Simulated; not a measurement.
# S2LiY, Hartree-Fock: a self-consistent calculation at fixed positions

Program: an electronic-structure code (development build), plane waves with its own PAW datasets. The cell is a known structure type with other elements put in, at an estimated volume. It was generated, and needn't be a real material.

## Input

Lengths are in Å, energies in eV and positions fractional. Keys for the starting density, mixing and convergence are left out.

```yaml
crystal:
  lattice:
    - [3.61408, 0.0, 0.0]
    - [-1.80704, 3.12989, 0.0]
    - [0.0, 0.0, 6.562608]
  atoms:
    - { symbol: S, position: [0.3333, 0.6667, 0.235] }
    - { symbol: S, position: [0.6667, 0.3333, 0.765] }
    - { symbol: Li, position: [0.0, 0.0, 0.5] }
    - { symbol: "Y", position: [0.0, 0.0, 0.0] }
kpoints:
  mp_grid: { grid: [4, 4, 2], shift: [0, 0, 0] }
magnetization:
  spin_polarized: false
scf:
  occupations: { method: fermi_dirac, width: 0.0145 }
hamiltonian:
  pseudopotentials: { kind: paw }
  xc: hf
basis:
  ecutwfc: 420
```

## Result

The hybrid ran on the mesh above. Its free energy and density were then corrected to a 6×6×3 mesh, by adding the change that a PBE run showed between the two meshes.

- Free energy: -5791.8332 eV per cell, -1447.9583 eV per atom (its zero depends on the PAW datasets)
- Valence electrons: 26
- k-points at the start of the run: 14
- Spin: not polarised

Electrons near each atom are the smooth valence density's integral over a sphere (radii in Å: S 1.32, Li 1.40, Y 1.40). The spheres may overlap, only waves up to 11 Å⁻¹ are summed, and the values aren't ionic charges.

| Atom | Electrons |
|---|---|
| S 1 | 5.64 |
| S 2 | 5.64 |
| Li 3 | 2.52 |
| Y 4 | 8.99 |

Long-wave Fourier components of the smooth valence density, as the integral over the cell of the density times exp(-iG·r), in electrons:

| h k l | d, Å | Re | Im |
|---|---|---|---|
| 0 0 1 | 6.563 | 7.41 | 0.00 |
| 0 0 2 | 3.281 | 1.36 | 0.00 |
| 0 1 0 | 3.130 | 4.36 | 0.00 |
| 1 0 0 | 3.130 | 4.36 | 0.00 |
| 1 -1 0 | 3.130 | 4.35 | 0.00 |
| 0 1 1 | 2.825 | 7.06 | 0.00 |
| 0 1 -1 | 2.825 | -1.38 | 0.00 |
| 1 0 1 | 2.825 | -1.38 | 0.00 |
| 1 0 -1 | 2.825 | 7.06 | 0.00 |
| 1 -1 1 | 2.825 | 7.06 | 0.00 |
| 1 -1 -1 | 2.825 | -1.38 | 0.00 |
| 0 1 2 | 2.265 | 7.10 | 0.00 |
| 0 1 -2 | 2.265 | 5.86 | 0.00 |
| 1 0 2 | 2.265 | 5.86 | 0.00 |

This state isn't known to be the ground state.
